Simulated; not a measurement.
# Ga2Cl6, PBE: a self-consistent calculation at fixed positions

Program: an electronic-structure code (development build), plane waves with its own PAW datasets. The cell is a known structure type with other elements put in, at an estimated volume. It was generated, and needn't be a real material.

## Input

Lengths are in Å, energies in eV and positions fractional. Keys for the starting density, mixing and convergence are left out.

```yaml
crystal:
  lattice:
    - [6.307397, 0.0, 0.0]
    - [-3.153698, 5.462369, 0.0]
    - [0.0, 0.0, 6.644199]
  atoms:
    - { symbol: Ga, position: [0.3333, 0.6667, 0.25] }
    - { symbol: Ga, position: [0.6666, 0.3333, 0.75] }
    - { symbol: Cl, position: [0.0393, 0.357, 0.25] }
    - { symbol: Cl, position: [0.6823, 0.0393, 0.75] }
    - { symbol: Cl, position: [0.643, 0.6823, 0.25] }
    - { symbol: Cl, position: [0.9607, 0.643, 0.75] }
    - { symbol: Cl, position: [0.3177, 0.9607, 0.25] }
    - { symbol: Cl, position: [0.357, 0.3177, 0.75] }
kpoints:
  mp_grid: { grid: [4, 4, 3], shift: [0.0, 0.0, 0.0] }
magnetization:
  spin_polarized: false
scf:
  occupations: { method: methfessel_paxton, width: 0.0133 }
  lower_state_search: "off"
hamiltonian:
  pseudopotentials: { kind: paw }
  xc: pbe
basis:
  ecutwfc: 420
```

## Result

- Free energy: -14047.7193 eV per cell, -1755.9649 eV per atom (its zero depends on the PAW datasets)
- Energy extrapolated to zero smearing: -14047.7193 eV per cell
- Valence electrons: 68
- k-points at the start of the run: 20
- Spin: not polarised

Electrons near each atom are the smooth valence density's integral over a sphere (radii in Å: Ga 1.40, Cl 1.28). The spheres may overlap, only waves up to 11 Å⁻¹ are summed, and the values aren't ionic charges.

| Atom | Electrons |
|---|---|
| Ga 1 | 13.66 |
| Ga 2 | 13.66 |
| Cl 3 | 6.46 |
| Cl 4 | 6.46 |
| Cl 5 | 6.46 |
| Cl 6 | 6.46 |
| Cl 7 | 6.46 |
| Cl 8 | 6.46 |

Long-wave Fourier components of the smooth valence density, as its integral over the cell times exp(-iG·r), in electrons:

| h k l | d, Å | Re | Im |
|---|---|---|---|
| 0 1 0 | 5.462 | -11.9 | 0.00 |
| 1 0 0 | 5.462 | -11.9 | 0.00 |
| 1 -1 0 | 5.462 | -11.9 | 0.00 |
| 0 1 1 | 4.220 | 21.7 | 0.00 |
| 0 1 -1 | 4.220 | -21.7 | 0.00 |
| 1 0 1 | 4.220 | -21.7 | -0.01 |
| 1 0 -1 | 4.220 | 21.7 | 0.01 |
| 1 -1 1 | 4.220 | 21.7 | 0.01 |
| 1 -1 -1 | 4.220 | -21.7 | -0.01 |
| 0 0 2 | 3.322 | -43.0 | 0.00 |
| 1 1 0 | 3.154 | 7.57 | 0.01 |
| 1 -2 0 | 3.154 | 7.57 | 0.01 |
| 2 -1 0 | 3.154 | 7.57 | 0.01 |
| 1 1 1 | 2.849 | -16.1 | 0.00 |

This state isn't known to be the ground state.
